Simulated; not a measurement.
# GeI4, a composed functional: a self-consistent calculation at fixed positions

Program: an electronic-structure code (development build), plane waves with its own PAW datasets. The cell is a known structure type with other elements put in, then strained and with its atoms displaced. It was generated, and needn't be a real material.

## Input

Lengths are in Å, energies in eV and positions fractional. Keys for the starting density, mixing and convergence are left out.

```yaml
crystal:
  lattice:
    - [5.935176, -0.088691, 0.043287]
    - [-0.088691, 5.867724, 0.026595]
    - [0.043287, 0.026595, 5.988365]
  atoms:
    - { symbol: Ge, position: [0.961239, 0.999968, 0.992312] }
    - { symbol: I, position: [0.218196, 0.239507, 0.251639] }
    - { symbol: I, position: [0.736892, 0.771885, 0.226267] }
    - { symbol: I, position: [0.217159, 0.755354, 0.763162] }
    - { symbol: I, position: [0.733253, 0.262197, 0.742784] }
kpoints:
  mp_grid: { grid: [2, 2, 2], shift: [0, 0, 0] }
magnetization:
  spin_polarized: false
scf:
  occupations: { method: gaussian, width: 0.0426 }
hamiltonian:
  pseudopotentials: { kind: paw }
  xc:
    exchange: pbe
    correlation: pbe
    exx: { coeff: 0.457, omega: 0.248 }
basis:
  ecutwfc: 420
```

## Result

The hybrid ran on the mesh above. Its free energy and density were then corrected to a 3×3×3 mesh, by adding the change that a PBE run showed between the two meshes.

- Free energy: -34383.4242 eV per cell, -6876.6848 eV per atom (its zero depends on the PAW datasets)
- Valence electrons: 82
- k-points at the start of the run: 8
- Spin: not polarised

Electrons near each atom are the smooth valence density's integral over a sphere (radii in Å: Ge 1.40, I 1.40). The spheres may overlap, only waves up to 11 Å⁻¹ are summed, and the values aren't ionic charges.

| Atom | Electrons |
|---|---|
| Ge 1 | 13.07 |
| I 2 | 15.11 |
| I 3 | 15.20 |
| I 4 | 15.12 |
| I 5 | 15.10 |

Long-wave Fourier components of the smooth valence density, as its integral over the cell times exp(-iG·r), in electrons:

| h k l | d, Å | Re | Im |
|---|---|---|---|
| 0 0 1 | 5.988 | 15.0 | 0.69 |
| 1 0 0 | 5.933 | 15.2 | 3.37 |
| 0 1 0 | 5.866 | 14.7 | -0.12 |
| 1 0 1 | 4.246 | 10.3 | 3.34 |
| 1 -1 0 | 4.235 | 10.7 | 1.77 |
| 0 1 1 | 4.210 | 10.9 | 1.07 |
| 1 0 -1 | 4.184 | 10.9 | 2.78 |
| 0 1 -1 | 4.171 | 11.4 | 6.20 |
| 1 1 0 | 4.110 | 10.7 | 2.57 |
| 1 -1 1 | 3.464 | 19.7 | -41.1 |
| 1 -1 -1 | 3.452 | 2.57 | 46.3 |
| 1 1 1 | 3.415 | 4.10 | 47.3 |
| 1 1 -1 | 3.362 | 13.3 | -41.3 |
| 0 0 2 | 2.994 | -30.1 | -1.11 |

This state isn't known to be the ground state.
